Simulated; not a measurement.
# O3TiLa, PBE: a self-consistent calculation at fixed positions

Program: an electronic-structure code (development build), plane waves with its own PAW datasets. The cell is a slab in vacuum. It was generated, and needn't be a real material.

## Input

Lengths are in Å, energies in eV and positions fractional. Keys for the starting density, mixing and convergence are left out.

```yaml
crystal:
  lattice:
    - [3.859788, 0.0, 0.0]
    - [0.065398, -3.874038, 0.0]
    - [0.0, 0.0, 12.251053]
  atoms:
    - { symbol: O, position: [0.493498, 0.503905, 0.08534] }
    - { symbol: O, position: [0.509232, 0.995356, 0.23193] }
    - { symbol: O, position: [0.0086, 0.476751, 0.244822] }
    - { symbol: Ti, position: [0.520133, 0.480022, 0.24556] }
    - { symbol: La, position: [0.003977, 0.9949, 0.07808] }
kpoints:
  mp_grid: { grid: [5, 5, 1], shift: [0.0, 0.0, 0.0] }
magnetization:
  spin_polarized: false
scf:
  occupations: { method: fermi_dirac }
  lower_state_search: "off"
hamiltonian:
  pseudopotentials: { kind: paw }
  xc: pbe
basis:
  ecutwfc: 420
```

## Result

- Free energy: -10458.0644 eV per cell, -2091.6129 eV per atom (its zero depends on the PAW datasets)
- Energy extrapolated to zero smearing: -10457.9970 eV per cell
- Valence electrons: 41
- k-points at the start of the run: 13
- Spin: not polarised

Electrons near each atom are the smooth valence density's integral over a sphere (radii in Å: O 0.95, Ti 1.40, La 1.40). The spheres may overlap, only waves up to 11 Å⁻¹ are summed, and the values aren't ionic charges.

| Atom | Electrons |
|---|---|
| O 1 | 5.62 |
| O 2 | 5.71 |
| O 3 | 5.70 |
| Ti 4 | 11.89 |
| La 5 | 8.11 |

Long-wave Fourier components of the smooth valence density, as its integral over the cell times exp(-iG·r), in electrons:

| h k l | d, Å | Re | Im |
|---|---|---|---|
| 0 0 1 | 12.251 | 15.3 | -31.2 |
| 0 0 2 | 6.125 | -14.3 | -14.2 |
| 0 0 3 | 4.084 | -2.71 | 7.60 |
| 0 1 0 | 3.874 | -7.80 | -1.36 |
| 1 0 0 | 3.859 | -7.83 | 0.74 |
| 0 1 1 | 3.694 | -1.04 | 8.32 |
| 0 1 -1 | 3.694 | 1.92 | -7.89 |
| 1 0 1 | 3.681 | 0.48 | 7.84 |
| 1 0 -1 | 3.681 | -1.30 | -8.30 |
| 0 1 2 | 3.274 | 8.00 | 1.75 |
| 0 1 -2 | 3.274 | 7.71 | 1.57 |
| 1 0 2 | 3.265 | 7.51 | 0.51 |
| 1 0 -2 | 3.265 | 7.80 | -2.80 |
| 0 0 4 | 3.063 | 11.9 | -4.39 |

This state isn't known to be the ground state.
